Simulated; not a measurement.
# Be3Ta, PBE: a self-consistent calculation at fixed positions

Program: an electronic-structure code (development build), plane waves with its own PAW datasets. The cell is a known structure type with other elements put in, then strained and with its atoms displaced. It was generated, and needn't be a real material.

## Input

Lengths are in Å, energies in eV and positions fractional. Keys for the starting density, mixing and convergence are left out.

```yaml
crystal:
  lattice:
    - [-0.01033, 3.1361, 0.018854]
    - [3.1735, -0.01033, -0.018963]
    - [1.603344, 1.54125, -3.690351]
  atoms:
    - { symbol: Be, position: [0.48095, 0.497683, 0.985179] }
    - { symbol: Be, position: [0.74518, 0.263853, 0.488118] }
    - { symbol: Be, position: [0.291721, 0.762146, 0.467703] }
    - { symbol: Ta, position: [0.945197, 0.010577, 0.044291] }
kpoints:
  mp_grid: { grid: [6, 6, 5], shift: [0.5, 0.0, 0.0] }
magnetization:
  spin_polarized: false
scf:
  occupations: { method: fermi_dirac }
  lower_state_search: "off"
hamiltonian:
  pseudopotentials: { kind: paw }
  xc: pbe
basis:
  ecutwfc: 420
```

## Result

- Free energy: -10207.0055 eV per cell, -2551.7514 eV per atom (its zero depends on the PAW datasets)
- Energy extrapolated to zero smearing: -10206.9743 eV per cell
- Valence electrons: 19
- k-points at the start of the run: 90
- Spin: not polarised

Electrons near each atom are the smooth valence density's integral over a sphere (radii in Å: Be 1.31, Ta 1.40). The spheres may overlap, only waves up to 11 Å⁻¹ are summed, and the values aren't ionic charges.

| Atom | Electrons |
|---|---|
| Be 1 | 3.02 |
| Be 2 | 2.64 |
| Be 3 | 2.77 |
| Ta 4 | 12.06 |

Long-wave Fourier components of the smooth valence density, as its integral over the cell times exp(-iG·r), in electrons:

| h k l | d, Å | Re | Im |
|---|---|---|---|
| 0 0 1 | 3.690 | 7.07 | -2.53 |
| 0 1 1 | 2.928 | 5.55 | -2.30 |
| 0 1 0 | 2.903 | 5.77 | -0.43 |
| 1 0 0 | 2.898 | 5.18 | 2.13 |
| 1 0 1 | 2.874 | 5.85 | 0.28 |
| 1 -1 0 | 2.238 | 3.66 | 1.73 |
| 1 1 1 | 2.223 | 3.96 | 0.10 |
| 0 1 2 | 1.955 | 2.63 | -1.89 |
| 1 0 -1 | 1.947 | 2.63 | 1.79 |
| 0 1 -1 | 1.933 | 3.09 | 0.65 |
| 1 -1 -1 | 1.928 | 2.54 | 1.93 |
| 1 0 2 | 1.925 | 3.08 | -0.69 |
| 1 1 0 | 1.905 | 2.99 | 0.82 |
| 1 1 2 | 1.904 | 3.07 | -0.80 |

This state isn't known to be the ground state.
